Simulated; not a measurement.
# Ni12Ce3Cd3, PBE: a self-consistent calculation at fixed positions

Program: an electronic-structure code (development build), plane waves with its own PAW datasets. The cell is a slab in vacuum. It was generated, and needn't be a real material.

## Input

Lengths are in Å, energies in eV and positions fractional. Keys for the starting density, mixing and convergence are left out.

```yaml
crystal:
  lattice:
    - [5.102122, 0.0, 0.0]
    - [2.521461, 4.44761, 0.0]
    - [0.0, 0.0, 28.63164311]
  atoms:
    - { symbol: Ni, position: [0.31131, 0.300177, 0.42198438] }
    - { symbol: Ni, position: [0.913327, 0.998721, 0.56478063] }
    - { symbol: Ni, position: [0.63083, 0.630464, 0.70312567] }
    - { symbol: Ni, position: [0.48016, 0.49768, 0.34560448] }
    - { symbol: Ni, position: [0.1001, 0.195674, 0.4985453] }
    - { symbol: Ni, position: [0.782292, 0.795549, 0.63527122] }
    - { symbol: Ni, position: [0.436067, 0.984133, 0.34881966] }
    - { symbol: Ni, position: [0.125287, 0.647531, 0.49442293] }
    - { symbol: Ni, position: [0.764404, 0.346912, 0.63925867] }
    - { symbol: Ni, position: [0.958957, 0.485863, 0.35941986] }
    - { symbol: Ni, position: [0.593928, 0.153944, 0.48723386] }
    - { symbol: Ni, position: [0.264938, 0.807035, 0.63615672] }
    - { symbol: Ce, position: [0.925832, 0.006066, 0.40420731] }
    - { symbol: Ce, position: [0.583036, 0.656659, 0.54535258] }
    - { symbol: Ce, position: [0.227622, 0.323961, 0.68332063] }
    - { symbol: Cd, position: [0.966771, 0.975794, 0.29687434] }
    - { symbol: Cd, position: [0.641039, 0.640893, 0.44686915] }
    - { symbol: Cd, position: [0.268269, 0.310238, 0.57798105] }
kpoints:
  mp_grid: { grid: [4, 4, 1], shift: [0.5, 0.0, 0.0] }
magnetization:
  spin_polarized: false
scf:
  occupations: { method: fermi_dirac }
  lower_state_search: "off"
hamiltonian:
  pseudopotentials: { kind: paw }
  xc: pbe
efield:
  axis: 3
  dipole_correction: true
  amplitude: 0.294
basis:
  ecutwfc: 420
```

## Result

- Free energy: -114567.0299 eV per cell, -6364.8350 eV per atom (its zero depends on the PAW datasets)
- Energy extrapolated to zero smearing: -114566.6595 eV per cell
- Valence electrons: 312
- k-points at the start of the run: 8
- Spin: not polarised

Electrons near each atom are the smooth valence density's integral over a sphere (radii in Å: Ni 1.38, Ce 1.40, Cd 1.40). The spheres may overlap, only waves up to 11 Å⁻¹ are summed, and the values aren't ionic charges.

| Atom | Electrons |
|---|---|
| Ni 1 | 17.76 |
| Ni 2 | 17.63 |
| Ni 3 | 17.57 |
| Ni 4 | 17.43 |
| Ni 5 | 17.75 |
| Ni 6 | 17.73 |
| Ni 7 | 17.48 |
| Ni 8 | 17.70 |
| Ni 9 | 17.80 |
| Ni 10 | 17.57 |
| Ni 11 | 17.79 |
| Ni 12 | 17.66 |
| Ce 13 | 9.44 |
| Ce 14 | 9.49 |
| Ce 15 | 9.45 |
| Cd 16 | 18.64 |
| Cd 17 | 18.91 |
| Cd 18 | 18.92 |

Long-wave Fourier components of the smooth valence density, as the integral over the cell of the density times exp(-iG·r), in electrons:

| h k l | d, Å | Re | Im |
|---|---|---|---|
| 0 0 1 | 28.632 | -226 | 2.30 |
| 0 0 2 | 14.316 | 52.9 | -2.76 |
| 0 0 3 | 9.544 | 55.7 | 1.57 |
| 0 0 4 | 7.158 | -41.5 | 0.82 |
| 0 0 5 | 5.726 | -25.0 | -5.94 |
| 0 0 6 | 4.772 | 56.4 | 15.0 |
| 0 1 0 | 4.448 | -10.2 | -2.39 |
| 1 0 0 | 4.439 | 0.87 | 4.44 |
| 1 1 0 | 4.413 | -4.98 | -5.95 |
| 0 1 1 | 4.395 | -6.72 | -1.13 |
| 0 1 -1 | 4.395 | 20.3 | 23.8 |
| 1 0 1 | 4.386 | -15.8 | 0.28 |
| 1 0 -1 | 4.386 | 11.4 | 7.51 |
| 1 1 1 | 4.362 | 25.3 | -6.29 |

This state isn't known to be the ground state. Spin polarisation was switched off, and a magnetic state may lie much lower.
